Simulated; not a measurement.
# N3S6Cl18Sb3, a composed functional: a self-consistent calculation at fixed positions

Program: an electronic-structure code (development build), plane waves with its own PAW datasets. The cell is a slab in vacuum. It was generated, and needn't be a real material.

## Input

Lengths are in Å, energies in eV and positions fractional. Keys for the starting density, mixing and convergence are left out.

```yaml
crystal:
  lattice:
    - [7.520276, 0.0, 0.0]
    - [3.431004, -6.231711, 0.0]
    - [0.0, 0.0, 33.66116771]
  atoms:
    - { symbol: "N", position: [0.577043, 0.761834, 0.3401062] }
    - { symbol: "N", position: [0.706867, 0.238869, 0.52072749] }
    - { symbol: "N", position: [0.854893, 0.671644, 0.69040028] }
    - { symbol: S, position: [0.407734, 0.860533, 0.37881353] }
    - { symbol: S, position: [0.567102, 0.312176, 0.55179628] }
    - { symbol: S, position: [0.662854, 0.779185, 0.72876133] }
    - { symbol: S, position: [0.727737, 0.681556, 0.30574202] }
    - { symbol: S, position: [0.867922, 0.131299, 0.48723389] }
    - { symbol: S, position: [0.010329, 0.598691, 0.65731202] }
    - { symbol: Cl, position: [0.749297, 0.199422, 0.31038049] }
    - { symbol: Cl, position: [0.899509, 0.640833, 0.48432038] }
    - { symbol: Cl, position: [0.011971, 0.096698, 0.65544951] }
    - { symbol: Cl, position: [0.391605, 0.367772, 0.38257901] }
    - { symbol: Cl, position: [0.544907, 0.814135, 0.55724464] }
    - { symbol: Cl, position: [0.668695, 0.253834, 0.73162225] }
    - { symbol: Sb, position: [0.997235, 0.064412, 0.25251649] }
    - { symbol: Sb, position: [0.137933, 0.498815, 0.4295576] }
    - { symbol: Sb, position: [0.279535, 0.933213, 0.60599108] }
    - { symbol: Cl, position: [0.2123, 0.176488, 0.28365567] }
    - { symbol: Cl, position: [0.337846, 0.654404, 0.46122025] }
    - { symbol: Cl, position: [0.472586, 0.11513, 0.63595547] }
    - { symbol: Cl, position: [0.937028, 0.868627, 0.39500086] }
    - { symbol: Cl, position: [0.104997, 0.267313, 0.57305736] }
    - { symbol: Cl, position: [0.213363, 0.720265, 0.74205537] }
    - { symbol: Cl, position: [0.217406, 0.681475, 0.28962346] }
    - { symbol: Cl, position: [0.321612, 0.193451, 0.46111022] }
    - { symbol: Cl, position: [0.47649, 0.632261, 0.63699109] }
    - { symbol: Cl, position: [0.939451, 0.375435, 0.39908592] }
    - { symbol: Cl, position: [0.081483, 0.827059, 0.57438021] }
    - { symbol: Cl, position: [0.205122, 0.260864, 0.74748351] }
kpoints:
  mp_grid: { grid: [3, 3, 1], shift: [0.5, 0.0, 0.0] }
magnetization:
  spin_polarized: false
scf:
  occupations: { method: fermi_dirac, width: 0.0122 }
  lower_state_search: "off"
hamiltonian:
  pseudopotentials: { kind: paw }
  xc:
    exchange: { pbe: { weight: 1.0, kappa: 1.128, mu: 0.1521 } }
    correlation: pbesol
efield:
  axis: 3
  dipole_correction: true
  amplitude: -0.182
basis:
  ecutwfc: 420
```

## Result

- Free energy: -45042.9493 eV per cell, -1501.4316 eV per atom (its zero depends on the PAW datasets)
- Energy extrapolated to zero smearing: -45042.9371 eV per cell
- Valence electrons: 222
- k-points at the start of the run: 5
- Spin: not polarised

Electrons near each atom are the smooth valence density's integral over a sphere (radii in Å: N 1.02, S 1.32, Cl 1.28, Sb 1.40). The spheres may overlap, only waves up to 11 Å⁻¹ are summed, and the values aren't ionic charges.

| Atom | Electrons |
|---|---|
| N 1 | 5.05 |
| N 2 | 5.51 |
| N 3 | 4.96 |
| S 4 | 5.18 |
| S 5 | 6.18 |
| S 6 | 4.97 |
| S 7 | 5.76 |
| S 8 | 5.65 |
| S 9 | 5.69 |
| Cl 10 | 6.09 |
| Cl 11 | 6.17 |
| Cl 12 | 6.16 |
| Cl 13 | 6.25 |
| Cl 14 | 6.21 |
| Cl 15 | 5.89 |
| Sb 16 | 12.83 |
| Sb 17 | 13.34 |
| Sb 18 | 13.41 |
| Cl 19 | 6.16 |
| Cl 20 | 6.16 |
| Cl 21 | 6.14 |
| Cl 22 | 6.12 |
| Cl 23 | 6.22 |
| Cl 24 | 5.89 |
| Cl 25 | 6.06 |
| Cl 26 | 6.31 |
| Cl 27 | 6.30 |
| Cl 28 | 6.24 |
| Cl 29 | 6.29 |
| Cl 30 | 5.89 |

Long-wave Fourier components of the smooth valence density, as its integral over the cell times exp(-iG·r), in electrons:

| h k l | d, Å | Re | Im |
|---|---|---|---|
| 0 0 1 | 33.661 | -133 | 0.40 |
| 0 0 2 | 16.831 | -10.0 | -1.50 |
| 0 0 3 | 11.220 | 38.4 | 2.41 |
| 0 0 4 | 8.415 | 5.94 | 1.54 |
| 0 0 5 | 6.732 | -0.17 | -12.2 |
| 1 0 0 | 6.588 | 19.5 | -26.7 |
| 1 0 1 | 6.465 | -2.98 | 3.10 |
| 1 0 -1 | 6.465 | -8.90 | 33.9 |
| 1 1 0 | 6.287 | 5.75 | -7.84 |
| 0 1 0 | 6.232 | 9.55 | 1.52 |
| 1 1 1 | 6.181 | 6.42 | -6.99 |
| 1 1 -1 | 6.181 | 0.12 | 9.11 |
| 1 0 2 | 6.135 | -11.4 | 1.36 |
| 1 0 -2 | 6.135 | -4.60 | -12.4 |

This state isn't known to be the ground state.
